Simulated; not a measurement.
# W2O8Pb2, r2SCAN: a self-consistent calculation at fixed positions

Program: an electronic-structure code (development build), plane waves with its own PAW datasets. The cell matches entry 1527935 of the Crystallography Open Database, at 1.021 times its volume per atom.

## Input

Lengths are in Å, energies in eV and positions fractional. Keys for the starting density, mixing and convergence are left out.

```yaml
crystal:
  lattice:
    - [-2.76915001, 2.76915001, 6.10219966]
    - [2.76915001, -2.76915001, 6.10219966]
    - [2.76915001, 2.76915001, -6.10219966]
  atoms:
    - { symbol: W, position: [0.375, 0.125, 0.25] }
    - { symbol: W, position: [0.625, 0.875, 0.75] }
    - { symbol: O, position: [0.79, 0.61, 0.622] }
    - { symbol: O, position: [0.11, 0.988, 0.82] }
    - { symbol: O, position: [0.488, 0.168, 0.878] }
    - { symbol: O, position: [0.668, 0.29, 0.68] }
    - { symbol: O, position: [0.21, 0.39, 0.378] }
    - { symbol: O, position: [0.89, 0.012, 0.18] }
    - { symbol: O, position: [0.512, 0.832, 0.122] }
    - { symbol: O, position: [0.332, 0.71, 0.32] }
    - { symbol: Pb, position: [0.875, 0.625, 0.25] }
    - { symbol: Pb, position: [0.125, 0.375, 0.75] }
kpoints:
  mp_grid: { grid: [4, 4, 5], shift: [0.0, 0.0, 0.0] }
magnetization:
  spin_polarized: false
scf:
  occupations: { method: gaussian, width: 0.0234 }
  lower_state_search: "off"
hamiltonian:
  pseudopotentials: { kind: paw }
  xc: r2scan
basis:
  ecutwfc: 500
```

## Result

- Free energy: -49176.5958 eV per cell, -4098.0496 eV per atom (its zero depends on the PAW datasets)
- Energy extrapolated to zero smearing: -49176.5945 eV per cell
- Valence electrons: 104
- k-points at the start of the run: 42
- Spin: not polarised

Electrons near each atom are the smooth valence density's integral over a sphere (radii in Å: W 1.40, O 0.95, Pb 1.40). The spheres may overlap, only waves up to 11 Å⁻¹ are summed, and the values aren't ionic charges.

| Atom | Electrons |
|---|---|
| W 1 | 14.21 |
| W 2 | 14.21 |
| O 3 | 5.81 |
| O 4 | 5.81 |
| O 5 | 5.81 |
| O 6 | 5.81 |
| O 7 | 5.81 |
| O 8 | 5.81 |
| O 9 | 5.81 |
| O 10 | 5.81 |
| Pb 11 | 11.86 |
| Pb 12 | 11.86 |

Long-wave Fourier components of the smooth valence density, as its integral over the cell times exp(-iG·r), in electrons:

| h k l | d, Å | Re | Im |
|---|---|---|---|
| 0 1 0 | 5.043 | 4.92 | 0.00 |
| 0 1 -1 | 5.043 | 4.92 | 0.00 |
| 1 0 0 | 5.043 | -4.92 | 0.00 |
| 1 0 -1 | 5.043 | 4.92 | 0.00 |
| 2 0 -1 | 3.296 | -27.8 | 0.00 |
| 0 2 -1 | 3.296 | 27.8 | 0.00 |
| 1 1 0 | 3.296 | -27.8 | 0.00 |
| 1 1 -2 | 3.296 | 27.8 | 0.00 |
| 1 2 -2 | 3.279 | 7.62 | 0.00 |
| 1 2 -1 | 3.279 | -7.61 | 0.00 |
| 2 1 -2 | 3.279 | -7.62 | 0.00 |
| 2 1 -1 | 3.279 | -7.62 | 0.00 |
| 2 2 -2 | 3.051 | -64.7 | 0.00 |
| 1 -1 1 | 2.769 | -5.13 | 0.00 |

This state isn't known to be the ground state.
